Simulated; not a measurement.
# RhO2, PBE0: a self-consistent calculation at fixed positions

Program: an electronic-structure code (development build), plane waves with its own PAW datasets. The cell is a known structure type with other elements put in, at an estimated volume. It was generated, and needn't be a real material.

## Input

Lengths are in Å, energies in eV and positions fractional. Keys for the starting density, mixing and convergence are left out.

```yaml
crystal:
  lattice:
    - [0.0, 2.447315, 2.447315]
    - [2.447315, 0.0, 2.447315]
    - [2.447315, 2.447315, 0.0]
  atoms:
    - { symbol: Rh, position: [0.0, 0.0, 0.0], spin: 1.0 }
    - { symbol: O, position: [0.25, 0.25, 0.25], spin: 0.0 }
    - { symbol: O, position: [0.75, 0.75, 0.75], spin: 0.0 }
kpoints:
  mp_grid: { grid: [6, 6, 6], shift: [0, 0, 0] }
magnetization:
  spin_polarized: true
scf:
  occupations: { method: fermi_dirac, width: 0.029 }
hamiltonian:
  pseudopotentials: { kind: paw }
  xc: pbe0
basis:
  ecutwfc: 420
```

## Result

- Free energy: -7534.4790 eV per cell, -2511.4930 eV per atom (its zero depends on the PAW datasets)
- Energy extrapolated to zero smearing: -7534.4790 eV per cell
- Valence electrons: 29
- k-points at the start of the run: 16
- Spin: collinear
- Total spin moment of the cell: about -0.2 μB

Electrons near each atom are the smooth valence density's integral over a sphere (radii in Å: Rh 1.40, O 0.95). The spheres may overlap, only waves up to 11 Å⁻¹ are summed, and the values aren't ionic charges. The spin moments are the program's own, from other spheres that don't overlap.

| Atom | Electrons | Spin moment, μB |
|---|---|---|
| Rh 1 | 16.39 | -0.23 |
| O 2 | 5.63 | 0.01 |
| O 3 | 5.63 | 0.01 |

Long-wave Fourier components of the smooth valence density, as its integral over the cell times exp(-iG·r), in electrons:

| h k l | d, Å | Re | Im |
|---|---|---|---|
| 0 0 1 | 2.826 | 9.99 | 0.00 |
| 0 1 0 | 2.826 | 10.0 | 0.00 |
| 1 0 0 | 2.826 | 10.0 | 0.00 |
| 1 1 1 | 2.826 | 10.0 | 0.00 |
| 0 1 1 | 2.447 | 1.16 | 0.00 |
| 1 0 1 | 2.447 | 1.16 | 0.00 |
| 1 1 0 | 2.447 | 1.16 | 0.00 |
| 1 2 1 | 1.730 | 9.91 | 0.00 |
| 2 1 1 | 1.730 | 9.91 | 0.00 |
| 0 1 -1 | 1.730 | 9.89 | 0.00 |
| 1 0 -1 | 1.730 | 9.89 | 0.00 |
| 1 1 2 | 1.730 | 9.89 | 0.00 |
| 1 -1 0 | 1.730 | 9.91 | 0.00 |
| 0 1 2 | 1.476 | 3.63 | 0.00 |

This state isn't known to be the ground state.
